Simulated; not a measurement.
# Pd3Cm, PBEsol: a self-consistent calculation at fixed positions

Program: an electronic-structure code (development build), plane waves with its own PAW datasets. The cell is strained, with displaced atoms. It was generated, and needn't be a real material.

## Input

Lengths are in Å, energies in eV and positions fractional. Keys for the starting density, mixing and convergence are left out.

```yaml
crystal:
  lattice:
    - [4.219488, -0.007973, -0.01913]
    - [-0.007973, 4.271217, -0.058677]
    - [-0.01913, -0.058677, 4.223804]
  atoms:
    - { symbol: Pd, position: [0.997891, 0.498666, 0.525044], spin: 1, spin_axis: [-0.00453, -0.01389, 0.99989] }
    - { symbol: Pd, position: [0.496573, 0.008822, 0.516092], spin: -1, spin_axis: [-0.00453, -0.01389, 0.99989] }
    - { symbol: Pd, position: [0.516834, 0.494079, 0.996908], spin: 1, spin_axis: [-0.00453, -0.01389, 0.99989] }
    - { symbol: Cm, position: [0.993566, 0.988231, 0.992548], spin: -7, spin_axis: [-0.00453, -0.01389, 0.99989] }
kpoints:
  mp_grid: { grid: [4, 4, 4], shift: [0.5, 0.0, 0.5] }
magnetization:
  noncollinear: true
  spin_orbit: false
scf:
  occupations: { method: fermi_dirac }
hamiltonian:
  pseudopotentials: { kind: paw }
  xc: pbesol
basis:
  ecutwfc: 420
```

## Result

- Free energy: -36716.4652 eV per cell, -9179.1163 eV per atom (its zero depends on the PAW datasets)
- Energy extrapolated to zero smearing: -36716.4282 eV per cell
- Valence electrons: 72
- k-points at the start of the run: 32
- Spin: spinor wavefunctions
- Total spin moment of the cell: about (0.0, 0.1, -7.0) μB

Electrons near each atom are the smooth valence density's integral over a sphere (radii in Å: Pd 1.40, Cm 1.40). The spheres may overlap, only waves up to 11 Å⁻¹ are summed, and the values aren't ionic charges. The spin moments are the program's own, under a smooth weight round each atom that overlaps its neighbours', so an atom can show some of a neighbour's spin and they needn't add up to the total.

| Atom | Electrons | Spin moment (x, y, z), μB |
|---|---|---|
| Pd 1 | 17.23 | 0.00, 0.00, -0.04 |
| Pd 2 | 17.22 | 0.00, 0.00, -0.04 |
| Pd 3 | 17.22 | 0.00, 0.00, -0.04 |
| Cm 4 | 15.46 | 0.03, 0.09, -6.10 |

Long-wave Fourier components of the smooth valence density, as its integral over the cell times exp(-iG·r), in electrons:

| h k l | d, Å | Re | Im |
|---|---|---|---|
| 0 1 0 | 4.270 | -1.74 | -0.51 |
| 0 0 1 | 4.223 | -1.48 | 4.58 |
| 1 0 0 | 4.219 | -1.65 | 1.91 |
| 0 1 -1 | 3.045 | -2.21 | 1.45 |
| 1 -1 0 | 3.007 | -2.16 | -2.94 |
| 1 0 -1 | 2.998 | -1.91 | 0.84 |
| 1 1 0 | 2.995 | -2.16 | 0.43 |
| 1 0 1 | 2.971 | -2.00 | 2.58 |
| 0 1 1 | 2.962 | -2.12 | 0.57 |
| 1 1 -1 | 2.474 | 36.5 | 2.05 |
| 1 -1 1 | 2.465 | 36.4 | -2.81 |
| 1 -1 -1 | 2.435 | 35.6 | 1.10 |
| 1 1 1 | 2.414 | 35.4 | -1.86 |
| 0 2 0 | 2.135 | 30.3 | 0.73 |

This state isn't known to be the ground state. An open f shell has many self-consistent states, and a run often ends in a higher one.
